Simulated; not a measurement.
# Pd4Sb4Te4, BLYP: a self-consistent calculation at fixed positions

Program: an electronic-structure code (development build), plane waves with its own PAW datasets. The cell is strained, with displaced atoms. It was generated, and needn't be a real material.

## Input

Lengths are in Å, energies in eV and positions fractional. Keys for the starting density, mixing and convergence are left out.

```yaml
crystal:
  lattice:
    - [6.510932, -0.038095, -0.168597]
    - [-0.038095, 6.416063, -0.000129]
    - [-0.168597, -0.000129, 6.796965]
  atoms:
    - { symbol: Pd, position: [0.988452, 0.002202, 0.981561] }
    - { symbol: Pd, position: [0.497039, 0.002171, 0.50557] }
    - { symbol: Pd, position: [0.513686, 0.50779, 0.0024] }
    - { symbol: Pd, position: [0.998149, 0.497758, 0.497141] }
    - { symbol: Sb, position: [0.630398, 0.620245, 0.61978] }
    - { symbol: Sb, position: [0.866513, 0.369529, 0.117996] }
    - { symbol: Sb, position: [0.132868, 0.868366, 0.373122] }
    - { symbol: Sb, position: [0.369044, 0.133724, 0.864406] }
    - { symbol: Te, position: [0.382017, 0.368761, 0.383418] }
    - { symbol: Te, position: [0.132907, 0.626406, 0.866474] }
    - { symbol: Te, position: [0.880514, 0.138378, 0.638502] }
    - { symbol: Te, position: [0.629048, 0.875369, 0.11392] }
kpoints:
  mp_grid: { grid: [3, 3, 3], shift: [0.0, 0.5, 0.5] }
magnetization:
  spin_polarized: false
scf:
  occupations: { method: fermi_dirac }
  lower_state_search: "off"
hamiltonian:
  pseudopotentials: { kind: paw }
  xc: blyp
basis:
  ecutwfc: 420
```

## Result

- Free energy: -81946.1154 eV per cell, -6828.8429 eV per atom (its zero depends on the PAW datasets)
- Energy extrapolated to zero smearing: -81946.0331 eV per cell
- Valence electrons: 196
- k-points at the start of the run: 14
- Spin: not polarised

Electrons near each atom are the smooth valence density's integral over a sphere (radii in Å: Pd 1.40, Sb 1.40, Te 1.40). The spheres may overlap, only waves up to 11 Å⁻¹ are summed, and the values aren't ionic charges.

| Atom | Electrons |
|---|---|
| Pd 1 | 17.47 |
| Pd 2 | 17.44 |
| Pd 3 | 17.48 |
| Pd 4 | 17.45 |
| Sb 5 | 13.13 |
| Sb 6 | 13.11 |
| Sb 7 | 13.07 |
| Sb 8 | 13.09 |
| Te 9 | 14.21 |
| Te 10 | 14.15 |
| Te 11 | 14.21 |
| Te 12 | 14.19 |

Long-wave Fourier components of the smooth valence density, as its integral over the cell times exp(-iG·r), in electrons:

| h k l | d, Å | Re | Im |
|---|---|---|---|
| 0 0 1 | 6.790 | -0.04 | 5.12 |
| 1 0 0 | 6.504 | -0.63 | 2.34 |
| 0 1 0 | 6.416 | -1.19 | -1.68 |
| 1 0 -1 | 4.821 | -0.02 | 0.63 |
| 0 1 -1 | 4.665 | -0.02 | 0.58 |
| 0 1 1 | 4.662 | 3.57 | 4.62 |
| 1 -1 0 | 4.595 | -0.41 | 0.46 |
| 1 0 1 | 4.583 | 1.69 | 8.22 |
| 1 1 0 | 4.541 | 1.48 | -0.99 |
| 1 -1 -1 | 3.870 | 26.8 | 3.74 |
| 1 1 -1 | 3.839 | 25.4 | -1.68 |
| 1 -1 1 | 3.744 | 23.3 | 4.40 |
| 1 1 1 | 3.714 | 25.4 | 1.13 |
| 0 0 2 | 3.395 | 50.3 | 2.23 |

This state isn't known to be the ground state.
